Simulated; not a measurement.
# Tl2Lu4, PBE: a self-consistent calculation at fixed positions

Program: an electronic-structure code (development build), plane waves with its own PAW datasets. The cell is a known structure type with other elements put in, then strained and with its atoms displaced. It was generated, and needn't be a real material.

## Input

Lengths are in Å, energies in eV and positions fractional. Keys for the starting density, mixing and convergence are left out.

```yaml
crystal:
  lattice:
    - [2.550985, 4.398863, 0.120024]
    - [-2.650652, 4.456406, 0.045373]
    - [0.093124, 0.119122, 6.543841]
  atoms:
    - { symbol: Tl, position: [0.297064, 0.336828, 0.245868] }
    - { symbol: Tl, position: [0.626459, 0.726636, 0.726378] }
    - { symbol: Lu, position: [0.36791, 0.300196, 0.783083] }
    - { symbol: Lu, position: [0.654726, 0.655708, 0.244462] }
    - { symbol: Lu, position: [0.993599, 0.063441, 0.024496] }
    - { symbol: Lu, position: [0.010121, 0.989961, 0.517595] }
kpoints:
  mp_grid: { grid: [4, 4, 3], shift: [0.5, 0.5, 0.0] }
magnetization:
  spin_polarized: false
scf:
  occupations: { method: fermi_dirac }
  lower_state_search: "off"
hamiltonian:
  pseudopotentials: { kind: paw }
  xc: pbe
basis:
  ecutwfc: 420
```

## Result

- Free energy: -81817.9919 eV per cell, -13636.3320 eV per atom (its zero depends on the PAW datasets)
- Energy extrapolated to zero smearing: -81817.8869 eV per cell
- Valence electrons: 126
- k-points at the start of the run: 24
- Spin: not polarised

Electrons near each atom are the smooth valence density's integral over a sphere (radii in Å: Tl 1.40, Lu 1.40). The spheres may overlap, only waves up to 11 Å⁻¹ are summed, and the values aren't ionic charges.

| Atom | Electrons |
|---|---|
| Tl 1 | 11.56 |
| Tl 2 | 11.58 |
| Lu 3 | 23.00 |
| Lu 4 | 22.95 |
| Lu 5 | 22.96 |
| Lu 6 | 22.88 |

Long-wave Fourier components of the smooth valence density, as its integral over the cell times exp(-iG·r), in electrons:

| h k l | d, Å | Re | Im |
|---|---|---|---|
| 0 0 1 | 6.538 | 3.99 | -1.57 |
| 0 1 0 | 4.529 | 15.3 | -8.00 |
| 1 0 0 | 4.438 | 6.09 | -0.97 |
| 1 1 0 | 4.425 | 9.91 | -8.94 |
| 1 0 1 | 3.749 | 13.4 | -7.67 |
| 0 1 -1 | 3.734 | -19.9 | -20.7 |
| 1 1 1 | 3.730 | -25.0 | -4.87 |
| 0 1 1 | 3.712 | 13.8 | -5.72 |
| 1 1 -1 | 3.602 | 19.0 | -0.47 |
| 1 0 -1 | 3.600 | -17.9 | 4.52 |
| 0 0 2 | 3.269 | -14.6 | -5.94 |
| 1 0 2 | 2.689 | 62.1 | -11.9 |
| 1 1 2 | 2.678 | 40.8 | -12.7 |
| 0 1 -2 | 2.659 | 39.8 | 4.13 |

This state isn't known to be the ground state.
